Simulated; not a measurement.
# NNb, LDA +U with spin-orbit coupling: a self-consistent calculation at fixed positions

Program: an electronic-structure code (development build), plane waves with its own PAW datasets. The cell is a crystal's, with a point defect. It was generated, and needn't be a real material.

## Input

Lengths are in Å, energies in eV and positions fractional. Keys for the starting density, mixing and convergence are left out.

```yaml
crystal:
  lattice:
    - [0.04017, 2.318212, 2.32251]
    - [2.277228, 0.05502, 2.30766]
    - [2.296135, 2.32227, 0.036113]
  atoms:
    - { symbol: "N", position: [0.94912, 0.975858, 0.079764] }
    - { symbol: Nb, position: [0.559271, 0.438511, 0.469689] }
kpoints:
  mp_grid: { grid: [7, 7, 7], shift: [0.0, 0.5, 0.0] }
magnetization:
  noncollinear: true
  spin_orbit: true
scf:
  occupations: { method: fermi_dirac }
hamiltonian:
  pseudopotentials: { kind: paw_fr }
  xc: lda
  hubbard:
    projectors: all-electron-ortho-atomic
    sites: [{ species: Nb, l: d, u_eff: 5.35 }]
basis:
  ecutwfc: 420
```

## Result

- Free energy: -4812.8621 eV per cell, -2406.4310 eV per atom (its zero depends on the PAW datasets)
- Energy extrapolated to zero smearing: -4812.8489 eV per cell
- Valence electrons: 18
- k-points at the start of the run: 172
- Spin: spinor wavefunctions, with every site's spin moment under 0.01 μB

Electrons near each atom are the smooth valence density's integral over a sphere (radii in Å: N 1.02, Nb 1.40). The spheres may overlap, only waves up to 11 Å⁻¹ are summed, and the values aren't ionic charges.

| Atom | Electrons |
|---|---|
| N 1 | 5.03 |
| Nb 2 | 11.62 |

Eigenvalues of the Hubbard occupation matrices (spin and orbital together):

- Nb 2 4d: 0.25 0.25 0.29 0.29 0.32 0.32 0.36 0.36 0.71 0.71

Long-wave Fourier components of the smooth valence density, as its integral over the cell times exp(-iG·r), in electrons:

| h k l | d, Å | Re | Im |
|---|---|---|---|
| 1 1 1 | 2.689 | -2.73 | -1.33 |
| 0 0 1 | 2.634 | -2.98 | -2.61 |
| 1 0 0 | 2.627 | -2.46 | 3.10 |
| 0 1 0 | 2.605 | -2.29 | -1.71 |
| 1 1 0 | 2.296 | 7.01 | 1.24 |
| 1 0 1 | 2.292 | 7.15 | -1.31 |
| 0 1 1 | 2.266 | 6.28 | 1.67 |
| 2 1 1 | 1.640 | 3.69 | 0.01 |
| 1 1 2 | 1.633 | 3.28 | 0.17 |
| 1 2 1 | 1.620 | 3.24 | 1.42 |
| 1 0 -1 | 1.606 | 2.61 | -0.15 |
| 0 1 -1 | 1.605 | 3.21 | 1.23 |
| 1 -1 0 | 1.591 | 2.77 | -1.22 |
| 2 1 2 | 1.400 | -0.55 | -0.21 |

A later search on this cell and these settings reached a lower state, so the state above isn't the ground state.
